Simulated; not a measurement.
# K2Cu2S8Na4, r2SCAN: a self-consistent calculation at fixed positions

Program: an electronic-structure code (development build), plane waves with its own PAW datasets. The cell is a known structure type with other elements put in, then strained and with its atoms displaced. It was generated, and needn't be a real material.

## Input

Lengths are in Å, energies in eV and positions fractional. Keys for the starting density, mixing and convergence are left out.

```yaml
crystal:
  lattice:
    - [3.80198, -0.060974, -0.02217]
    - [2.004215, -6.36173, 0.023614]
    - [0.076843, 0.071042, -13.118195]
  atoms:
    - { symbol: K, position: [0.194184, 0.768606, 0.75313] }
    - { symbol: K, position: [0.863409, 0.198918, 0.241538] }
    - { symbol: Cu, position: [0.922485, 0.314375, 0.742286] }
    - { symbol: Cu, position: [0.167933, 0.678436, 0.270172] }
    - { symbol: S, position: [0.257983, 0.490049, 0.379116] }
    - { symbol: S, position: [0.706495, 0.549888, 0.88813] }
    - { symbol: S, position: [0.763907, 0.526771, 0.612535] }
    - { symbol: S, position: [0.283986, 0.446829, 0.12318] }
    - { symbol: Na, position: [0.377781, 0.254123, 0.957625] }
    - { symbol: Na, position: [0.619769, 0.73508, 0.455513] }
    - { symbol: Na, position: [0.667751, 0.736013, 0.064357] }
    - { symbol: Na, position: [0.371439, 0.264119, 0.555803] }
    - { symbol: S, position: [0.44997, 0.125039, 0.768976] }
    - { symbol: S, position: [0.437091, 0.870407, 0.263062] }
    - { symbol: S, position: [0.923256, 0.003434, 0.986613] }
    - { symbol: S, position: [0.971175, 0.00575, 0.503276] }
kpoints:
  mp_grid: { grid: [5, 3, 2], shift: [0.0, 0.5, 0.5] }
magnetization:
  spin_polarized: false
scf:
  occupations: { method: fermi_dirac }
  lower_state_search: "off"
hamiltonian:
  pseudopotentials: { kind: paw }
  xc: r2scan
basis:
  ecutwfc: 500
```

## Result

- Free energy: -29551.6675 eV per cell, -1846.9792 eV per atom (its zero depends on the PAW datasets)
- Energy extrapolated to zero smearing: -29551.3544 eV per cell
- Valence electrons: 140
- k-points at the start of the run: 15
- Spin: not polarised

Electrons near each atom are the smooth valence density's integral over a sphere (radii in Å: K 1.40, Cu 1.40, S 1.32, Na 1.40). The spheres may overlap, only waves up to 11 Å⁻¹ are summed, and the values aren't ionic charges.

| Atom | Electrons |
|---|---|
| K 1 | 7.94 |
| K 2 | 7.97 |
| Cu 3 | 18.90 |
| Cu 4 | 19.65 |
| S 5 | 5.67 |
| S 6 | 5.16 |
| S 7 | 5.31 |
| S 8 | 5.22 |
| Na 9 | 8.68 |
| Na 10 | 8.58 |
| Na 11 | 8.46 |
| Na 12 | 8.53 |
| S 13 | 5.41 |
| S 14 | 5.72 |
| S 15 | 5.14 |
| S 16 | 5.13 |

Long-wave Fourier components of the smooth valence density, as its integral over the cell times exp(-iG·r), in electrons:

| h k l | d, Å | Re | Im |
|---|---|---|---|
| 0 0 1 | 13.117 | -2.62 | -0.34 |
| 0 0 2 | 6.559 | -21.8 | 2.13 |
| 0 1 0 | 6.329 | -16.2 | 0.21 |
| 0 1 -1 | 5.725 | -29.1 | -3.44 |
| 0 1 1 | 5.675 | 33.8 | -2.60 |
| 0 1 -2 | 4.580 | 17.3 | -1.19 |
| 0 1 2 | 4.529 | 2.73 | 0.40 |
| 0 0 3 | 4.372 | 5.53 | 0.54 |
| 1 1 0 | 3.673 | 2.39 | -2.25 |
| 0 1 -3 | 3.616 | -4.19 | 0.17 |
| 1 0 0 | 3.608 | 6.99 | -6.55 |
| 0 1 3 | 3.579 | -3.35 | 3.55 |
| 1 1 1 | 3.544 | 19.7 | -6.29 |
| 1 1 -1 | 3.529 | -24.7 | 10.5 |

This state isn't known to be the ground state.
